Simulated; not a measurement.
# Ba2Cr2S4, PBE: a self-consistent calculation at fixed positions

Program: an electronic-structure code (development build), plane waves with its own PAW datasets. The cell is strained, with displaced atoms. It was generated, and needn't be a real material.

## Input

Lengths are in Å, energies in eV and positions fractional. Keys for the starting density, mixing and convergence are left out.

```yaml
crystal:
  lattice:
    - [4.198537, 0.055457, -0.051563]
    - [0.062405, 4.7389, 0.062725]
    - [-0.114281, 0.123541, 9.062827]
  atoms:
    - { symbol: Ba, position: [0.282398, 0.724363, 0.340297] }
    - { symbol: Ba, position: [0.75463, 0.23462, 0.67662] }
    - { symbol: Cr, position: [0.78511, 0.241153, 0.1149] }
    - { symbol: Cr, position: [0.347468, 0.753859, 0.897894] }
    - { symbol: S, position: [0.756798, 0.765748, 0.065639] }
    - { symbol: S, position: [0.301232, 0.317472, 0.940579] }
    - { symbol: S, position: [0.705554, 0.247389, 0.378162] }
    - { symbol: S, position: [0.270812, 0.737133, 0.648408] }
kpoints:
  mp_grid: { grid: [4, 4, 2], shift: [0.5, 0.5, 0.0] }
magnetization:
  spin_polarized: false
scf:
  occupations: { method: fermi_dirac }
  lower_state_search: "off"
hamiltonian:
  pseudopotentials: { kind: paw }
  xc: pbe
basis:
  ecutwfc: 420
```

## Result

- Free energy: -22269.2036 eV per cell, -2783.6505 eV per atom (its zero depends on the PAW datasets)
- Energy extrapolated to zero smearing: -22268.9941 eV per cell
- Valence electrons: 72
- k-points at the start of the run: 16
- Spin: not polarised

Electrons near each atom are the smooth valence density's integral over a sphere (radii in Å: Ba 1.40, Cr 1.40, S 1.32). The spheres may overlap, only waves up to 11 Å⁻¹ are summed, and the values aren't ionic charges.

| Atom | Electrons |
|---|---|
| Ba 1 | 7.45 |
| Ba 2 | 7.46 |
| Cr 3 | 13.20 |
| Cr 4 | 13.61 |
| S 5 | 5.47 |
| S 6 | 5.49 |
| S 7 | 5.45 |
| S 8 | 5.46 |

Long-wave Fourier components of the smooth valence density, as its integral over the cell times exp(-iG·r), in electrons:

| h k l | d, Å | Re | Im |
|---|---|---|---|
| 0 0 1 | 9.058 | 14.9 | 0.04 |
| 0 1 0 | 4.736 | -1.12 | 0.32 |
| 0 0 2 | 4.529 | 3.47 | 0.22 |
| 0 1 1 | 4.245 | -7.81 | 0.76 |
| 1 0 0 | 4.196 | -7.74 | 1.97 |
| 0 1 -1 | 4.151 | 7.60 | 1.01 |
| 1 0 -1 | 3.845 | -14.4 | 5.42 |
| 1 0 1 | 3.771 | 9.10 | -3.45 |
| 0 1 2 | 3.319 | -16.4 | -0.80 |
| 0 1 -2 | 3.229 | 15.3 | 3.30 |
| 1 1 0 | 3.184 | 25.9 | -4.14 |
| 1 0 -2 | 3.118 | -23.0 | 8.43 |
| 1 -1 0 | 3.100 | -24.1 | 10.1 |
| 1 0 2 | 3.040 | 19.4 | -9.95 |

This state isn't known to be the ground state.
